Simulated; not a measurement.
# As4Li9, LDA: a self-consistent calculation at fixed positions

Program: an electronic-structure code (development build), plane waves with its own PAW datasets. The cell is a known structure type with other elements put in, then strained and with its atoms displaced. It was generated, and needn't be a real material.

## Input

Lengths are in Å, energies in eV and positions fractional. Keys for the starting density, mixing and convergence are left out.

```yaml
crystal:
  lattice:
    - [-0.015321, 4.702491, -0.149239]
    - [10.116392, -2.383417, 0.147527]
    - [1.478881, 0.168634, -5.482651]
  atoms:
    - { symbol: As, position: [0.853205, 0.684965, 0.223315] }
    - { symbol: As, position: [0.170732, 0.320614, 0.755075] }
    - { symbol: As, position: [0.383817, 0.777345, 0.953643] }
    - { symbol: As, position: [0.61893, 0.245961, 0.087213] }
    - { symbol: Li, position: [0.00191, 0.991289, 0.004074] }
    - { symbol: Li, position: [0.87305, 0.80818, 0.670371] }
    - { symbol: Li, position: [0.030996, 0.179158, 0.36028] }
    - { symbol: Li, position: [0.215776, 0.458785, 0.212247] }
    - { symbol: Li, position: [0.774385, 0.510958, 0.841237] }
    - { symbol: Li, position: [0.395868, 0.63675, 0.50971] }
    - { symbol: Li, position: [0.718255, 0.400236, 0.486239] }
    - { symbol: Li, position: [0.473434, 0.896067, 0.311612] }
    - { symbol: Li, position: [0.572776, 0.095603, 0.665014] }
kpoints:
  mp_grid: { grid: [4, 2, 4], shift: [0.0, 0.0, 0.5] }
magnetization:
  spin_polarized: false
scf:
  occupations: { method: gaussian, width: 0.1012 }
  lower_state_search: "off"
hamiltonian:
  pseudopotentials: { kind: paw }
  xc: lda
basis:
  ecutwfc: 420
```

## Result

- Free energy: -20912.4229 eV per cell, -1608.6479 eV per atom (its zero depends on the PAW datasets)
- Energy extrapolated to zero smearing: -20912.4100 eV per cell
- Valence electrons: 87
- k-points at the start of the run: 16
- Spin: not polarised

Electrons near each atom are the smooth valence density's integral over a sphere (radii in Å: As 1.40, Li 1.40). The spheres may overlap, only waves up to 11 Å⁻¹ are summed, and the values aren't ionic charges.

| Atom | Electrons |
|---|---|
| As 1 | 13.89 |
| As 2 | 13.80 |
| As 3 | 13.88 |
| As 4 | 13.81 |
| Li 5 | 2.39 |
| Li 6 | 2.55 |
| Li 7 | 2.57 |
| Li 8 | 2.45 |
| Li 9 | 2.50 |
| Li 10 | 2.62 |
| Li 11 | 2.62 |
| Li 12 | 2.51 |
| Li 13 | 2.41 |

Long-wave Fourier components of the smooth valence density, as its integral over the cell times exp(-iG·r), in electrons:

| h k l | d, Å | Re | Im |
|---|---|---|---|
| 0 1 0 | 9.777 | -9.15 | 0.27 |
| 0 0 1 | 5.485 | 20.9 | -3.26 |
| 0 1 1 | 5.405 | 13.7 | 3.09 |
| 0 2 0 | 4.888 | -36.3 | 5.12 |
| 1 -1 0 | 4.589 | -4.52 | -0.25 |
| 1 0 0 | 4.543 | -4.61 | 1.85 |
| 0 1 -1 | 4.336 | -7.75 | 2.61 |
| 0 2 1 | 4.221 | -35.3 | 6.44 |
| 1 -2 0 | 3.851 | -8.01 | 2.47 |
| 1 1 0 | 3.770 | -7.58 | -0.81 |
| 1 0 1 | 3.725 | 9.28 | -0.09 |
| 1 -1 1 | 3.523 | -29.6 | -0.15 |
| 1 -1 -1 | 3.516 | 7.11 | -6.38 |
| 1 1 1 | 3.440 | 16.3 | -3.03 |

This state isn't known to be the ground state.
